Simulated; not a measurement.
# RbSbF6, a composed functional: a self-consistent calculation at fixed positions

Program: an electronic-structure code (development build), plane waves with its own PAW datasets. The cell is a known structure type with other elements put in, at an estimated volume, with no exact symmetry. It was generated, and needn't be a real material.

## Input

Lengths are in Å, energies in eV and positions fractional. Keys for the starting density, mixing and convergence are left out.

```yaml
crystal:
  lattice:
    - [3.83167464, 2.05993546, 2.71975391]
    - [-4.05161951, 2.34143297, 2.80216454]
    - [0.13381158, -4.38691118, 2.74897954]
  atoms:
    - { symbol: Rb, position: [0.487177, 0.520633, 0.508444] }
    - { symbol: Sb, position: [0.01776, 0.005268, 0.006366] }
    - { symbol: F, position: [0.202916, 0.283024, 0.925407] }
    - { symbol: F, position: [0.924523, 0.18511, 0.285012] }
    - { symbol: F, position: [0.288091, 0.915058, 0.206597] }
    - { symbol: F, position: [0.816785, 0.722079, 0.083164] }
    - { symbol: F, position: [0.093749, 0.792521, 0.717293] }
    - { symbol: F, position: [0.720905, 0.092614, 0.788593] }
kpoints:
  mp_grid: { grid: [4, 4, 4], shift: [0.0, 0.0, 0.5] }
magnetization:
  spin_polarized: false
scf:
  occupations: { method: fermi_dirac }
  lower_state_search: "off"
hamiltonian:
  pseudopotentials: { kind: paw }
  xc: { exchange: r2scan, correlation: pbe }
basis:
  ecutwfc: 500
```

## Result

- Free energy: -14639.5930 eV per cell, -1829.9491 eV per atom (its zero depends on the PAW datasets)
- Energy extrapolated to zero smearing: -14639.5930 eV per cell
- Valence electrons: 66
- k-points at the start of the run: 32
- Spin: not polarised

Electrons near each atom are the smooth valence density's integral over a sphere (radii in Å: Rb 1.40, Sb 1.40, F 0.96). The spheres may overlap, only waves up to 11 Å⁻¹ are summed, and the values aren't ionic charges.

| Atom | Electrons |
|---|---|
| Rb 1 | 7.45 |
| Sb 2 | 14.95 |
| F 3 | 6.85 |
| F 4 | 6.88 |
| F 5 | 6.83 |
| F 6 | 6.82 |
| F 7 | 6.81 |
| F 8 | 6.75 |

Long-wave Fourier components of the smooth valence density, as the integral over the cell of the density times exp(-iG·r), in electrons:

| h k l | d, Å | Re | Im |
|---|---|---|---|
| 0 1 0 | 5.385 | 18.3 | 0.58 |
| 0 0 1 | 5.140 | 17.2 | -0.32 |
| 1 0 0 | 5.092 | 18.1 | -2.60 |
| 0 1 -1 | 3.953 | 14.8 | 0.51 |
| 1 -1 0 | 3.933 | 15.1 | 0.20 |
| 1 0 -1 | 3.716 | 16.1 | 0.02 |
| 1 0 1 | 3.527 | 15.3 | -2.18 |
| 0 1 1 | 3.521 | 15.0 | -2.57 |
| 1 1 0 | 3.504 | 15.9 | -0.79 |
| 1 -1 1 | 3.192 | 11.5 | -3.86 |
| 1 -1 -1 | 3.059 | 11.3 | -0.52 |
| 1 1 -1 | 3.057 | 10.2 | -1.05 |
| 1 1 1 | 2.756 | -21.0 | 0.03 |
| 0 2 0 | 2.692 | -1.67 | -2.48 |

This state isn't known to be the ground state.
